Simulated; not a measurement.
# YB6, PBEsol: a self-consistent calculation at fixed positions

Program: an electronic-structure code (development build), plane waves with its own PAW datasets. The cell is a known structure type with other elements put in, at an estimated volume. It was generated, and needn't be a real material.

## Input

Lengths are in Å, energies in eV and positions fractional. Keys for the starting density, mixing and convergence are left out.

```yaml
crystal:
  lattice:
    - [4.015085, 0.0, 0.0]
    - [0.0, 4.015085, 0.0]
    - [0.0, 0.0, 4.015085]
  atoms:
    - { symbol: "Y", position: [0.0, 0.0, 0.0] }
    - { symbol: B, position: [0.207, 0.5, 0.5] }
    - { symbol: B, position: [0.5, 0.207, 0.5] }
    - { symbol: B, position: [0.793, 0.5, 0.5] }
    - { symbol: B, position: [0.5, 0.793, 0.5] }
    - { symbol: B, position: [0.5, 0.5, 0.207] }
    - { symbol: B, position: [0.5, 0.5, 0.793] }
kpoints:
  mp_grid: { grid: [5, 5, 5], shift: [0.0, 0.0, 0.0] }
magnetization:
  spin_polarized: false
scf:
  occupations: { method: cold, width: 0.0338 }
  lower_state_search: "off"
hamiltonian:
  pseudopotentials: { kind: paw }
  xc: pbesol
basis:
  ecutwfc: 420
```

## Result

- Free energy: -4713.4815 eV per cell, -673.3545 eV per atom (its zero depends on the PAW datasets)
- Energy extrapolated to zero smearing: -4713.4820 eV per cell
- Valence electrons: 29
- k-points at the start of the run: 10
- Spin: not polarised

Electrons near each atom are the smooth valence density's integral over a sphere (radii in Å: Y 1.40, B 1.15). The spheres may overlap, only waves up to 11 Å⁻¹ are summed, and the values aren't ionic charges.

| Atom | Electrons |
|---|---|
| Y 1 | 8.79 |
| B 2 | 3.91 |
| B 3 | 3.91 |
| B 4 | 3.91 |
| B 5 | 3.91 |
| B 6 | 3.91 |
| B 7 | 3.91 |

Long-wave Fourier components of the smooth valence density, as its integral over the cell times exp(-iG·r), in electrons:

| h k l | d, Å | Re | Im |
|---|---|---|---|
| 0 0 1 | 4.015 | -0.07 | 0.00 |
| 0 1 0 | 4.015 | -0.07 | 0.00 |
| 1 0 0 | 4.015 | -0.07 | 0.00 |
| 0 1 1 | 2.839 | 6.09 | 0.00 |
| 0 1 -1 | 2.839 | 6.09 | 0.00 |
| 1 0 1 | 2.839 | 6.09 | 0.00 |
| 1 0 -1 | 2.839 | 6.09 | 0.00 |
| 1 1 0 | 2.839 | 6.09 | 0.00 |
| 1 -1 0 | 2.839 | 6.09 | 0.00 |
| 1 1 1 | 2.318 | 5.10 | 0.00 |
| 1 1 -1 | 2.318 | 5.10 | 0.00 |
| 1 -1 1 | 2.318 | 5.10 | 0.00 |
| 1 -1 -1 | 2.318 | 5.10 | 0.00 |
| 0 0 2 | 2.007 | 4.19 | 0.00 |

This state isn't known to be the ground state.
